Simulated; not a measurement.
# Sc2Rh2O2C2, PBE: a self-consistent calculation at fixed positions

Program: an electronic-structure code (development build), plane waves with its own PAW datasets. The cell is a known structure type with other elements put in, at an estimated volume. It was generated, and needn't be a real material.

## Input

Lengths are in Å, energies in eV and positions fractional. Keys for the starting density, mixing and convergence are left out.

```yaml
crystal:
  lattice:
    - [1.618975, 2.804141, 0.0]
    - [-1.618975, 2.804141, 0.0]
    - [0.0, -1.869427, 9.971075]
  atoms:
    - { symbol: Sc, position: [0.0, 0.0, 0.0] }
    - { symbol: Sc, position: [0.5, 0.5, 0.5] }
    - { symbol: Rh, position: [0.73919, 0.73919, 0.21757] }
    - { symbol: Rh, position: [0.26081, 0.26081, 0.78243] }
    - { symbol: O, position: [0.19972, 0.19972, 0.59916] }
    - { symbol: O, position: [0.80028, 0.80028, 0.40084] }
    - { symbol: C, position: [0.61816, 0.61816, 0.85448] }
    - { symbol: C, position: [0.38184, 0.38184, 0.14552] }
kpoints:
  mp_grid: { grid: [6, 6, 2], shift: [0.0, 0.0, 0.5] }
magnetization:
  spin_polarized: false
scf:
  occupations: { method: fermi_dirac, width: 0.0889 }
  lower_state_search: "off"
hamiltonian:
  pseudopotentials: { kind: paw }
  xc: pbe
basis:
  ecutwfc: 420
```

## Result

- Free energy: -18717.7588 eV per cell, -2339.7198 eV per atom (its zero depends on the PAW datasets)
- Energy extrapolated to zero smearing: -18717.7177 eV per cell
- Valence electrons: 76
- k-points at the start of the run: 21
- Spin: not polarised

Electrons near each atom are the smooth valence density's integral over a sphere (radii in Å: Sc 1.40, Rh 1.40, O 0.95, C 1.06). The spheres may overlap, only waves up to 11 Å⁻¹ are summed, and the values aren't ionic charges.

| Atom | Electrons |
|---|---|
| Sc 1 | 9.99 |
| Sc 2 | 10.08 |
| Rh 3 | 17.11 |
| Rh 4 | 17.11 |
| O 5 | 5.87 |
| O 6 | 5.87 |
| C 7 | 3.96 |
| C 8 | 3.96 |

Long-wave Fourier components of the smooth valence density, as its integral over the cell times exp(-iG·r), in electrons:

| h k l | d, Å | Re | Im |
|---|---|---|---|
| 0 0 1 | 9.971 | 1.80 | 0.00 |
| 0 0 2 | 4.986 | -6.71 | 0.00 |
| 0 0 3 | 3.324 | -15.3 | 0.00 |
| 0 1 0 | 2.792 | -1.86 | 0.00 |
| 1 0 0 | 2.792 | -1.86 | 0.00 |
| 1 1 -1 | 2.792 | -1.86 | 0.00 |
| 0 1 -1 | 2.756 | -14.3 | 0.00 |
| 1 1 0 | 2.756 | -14.3 | 0.00 |
| 1 0 -1 | 2.756 | -14.3 | 0.00 |
| 0 1 1 | 2.626 | 27.8 | 0.00 |
| 1 0 1 | 2.626 | 27.8 | 0.00 |
| 1 1 -2 | 2.626 | 27.8 | 0.00 |
| 0 1 -2 | 2.539 | 5.02 | 0.00 |
| 1 1 1 | 2.539 | 5.02 | 0.00 |

This state isn't known to be the ground state.
